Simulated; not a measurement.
# Er2Ge2Ti2Br2O2Sm2, LDA: a self-consistent calculation at fixed positions

Program: an electronic-structure code (development build), plane waves with its own PAW datasets. The cell is a stack of two films. It was generated, and needn't be a real material.

## Input

Lengths are in Å, energies in eV and positions fractional. Keys for the starting density, mixing and convergence are left out.

```yaml
crystal:
  lattice:
    - [3.89929, -0.042335, -0.001206]
    - [0.042335, -3.932306, 0.015808]
    - [-0.004992, -0.065407, 16.154242]
  atoms:
    - { symbol: Er, position: [0.137591, 0.76421, 0.072566] }
    - { symbol: Er, position: [0.662959, 0.248842, 0.375032] }
    - { symbol: Ge, position: [0.088673, 0.780431, 0.344321] }
    - { symbol: Ge, position: [0.648088, 0.222611, 0.109266] }
    - { symbol: Ti, position: [0.215196, 0.269983, 0.237177] }
    - { symbol: Ti, position: [0.679641, 0.776036, 0.219227] }
    - { symbol: Br, position: [0.217683, 0.167236, 0.560615] }
    - { symbol: Br, position: [0.724795, 0.697773, 0.892588] }
    - { symbol: O, position: [0.15899, 0.706426, 0.729251] }
    - { symbol: O, position: [0.675504, 0.246192, 0.729635] }
    - { symbol: Sm, position: [0.156509, 0.197361, 0.805162] }
    - { symbol: Sm, position: [0.703954, 0.689281, 0.652361] }
kpoints:
  mp_grid: { grid: [5, 5, 2], shift: [0.0, 0.5, 0.0] }
magnetization:
  spin_polarized: false
scf:
  occupations: { method: fermi_dirac }
  lower_state_search: "off"
hamiltonian:
  pseudopotentials: { kind: paw }
  xc: lda
basis:
  ecutwfc: 420
```

## Result

- Free energy: -59656.5658 eV per cell, -4971.3805 eV per atom (its zero depends on the PAW datasets)
- Energy extrapolated to zero smearing: -59655.2391 eV per cell
- Valence electrons: 154
- k-points at the start of the run: 26
- Spin: not polarised

Electrons near each atom are the smooth valence density's integral over a sphere (radii in Å: Er 1.40, Ge 1.40, Ti 1.40, Br 1.40, O 0.95, Sm 1.40). The spheres may overlap, only waves up to 11 Å⁻¹ are summed, and the values aren't ionic charges.

| Atom | Electrons |
|---|---|
| Er 1 | 20.14 |
| Er 2 | 20.23 |
| Ge 3 | 13.34 |
| Ge 4 | 13.29 |
| Ti 5 | 11.10 |
| Ti 6 | 11.14 |
| Br 7 | 6.11 |
| Br 8 | 6.11 |
| O 9 | 5.68 |
| O 10 | 5.68 |
| Sm 11 | 13.83 |
| Sm 12 | 13.87 |

Long-wave Fourier components of the smooth valence density, as its integral over the cell times exp(-iG·r), in electrons:

| h k l | d, Å | Re | Im |
|---|---|---|---|
| 0 0 1 | 16.154 | 4.07 | -22.3 |
| 0 0 2 | 8.077 | -32.5 | -7.98 |
| 0 0 3 | 5.385 | 16.5 | -30.9 |
| 0 0 4 | 4.038 | -26.2 | -21.0 |
| 0 1 0 | 3.932 | 5.01 | -0.21 |
| 1 0 0 | 3.899 | 6.69 | 5.68 |
| 0 1 1 | 3.827 | 0.30 | 5.07 |
| 0 1 -1 | 3.813 | 4.47 | 15.7 |
| 1 0 -1 | 3.790 | 4.02 | -15.2 |
| 1 0 1 | 3.789 | 10.4 | -9.36 |
| 0 1 2 | 3.546 | 20.9 | 9.27 |
| 0 1 -2 | 3.524 | -18.3 | 4.95 |
| 1 0 -2 | 3.512 | -0.09 | -5.69 |
| 1 0 2 | 3.510 | -0.10 | 2.60 |

This state isn't known to be the ground state.
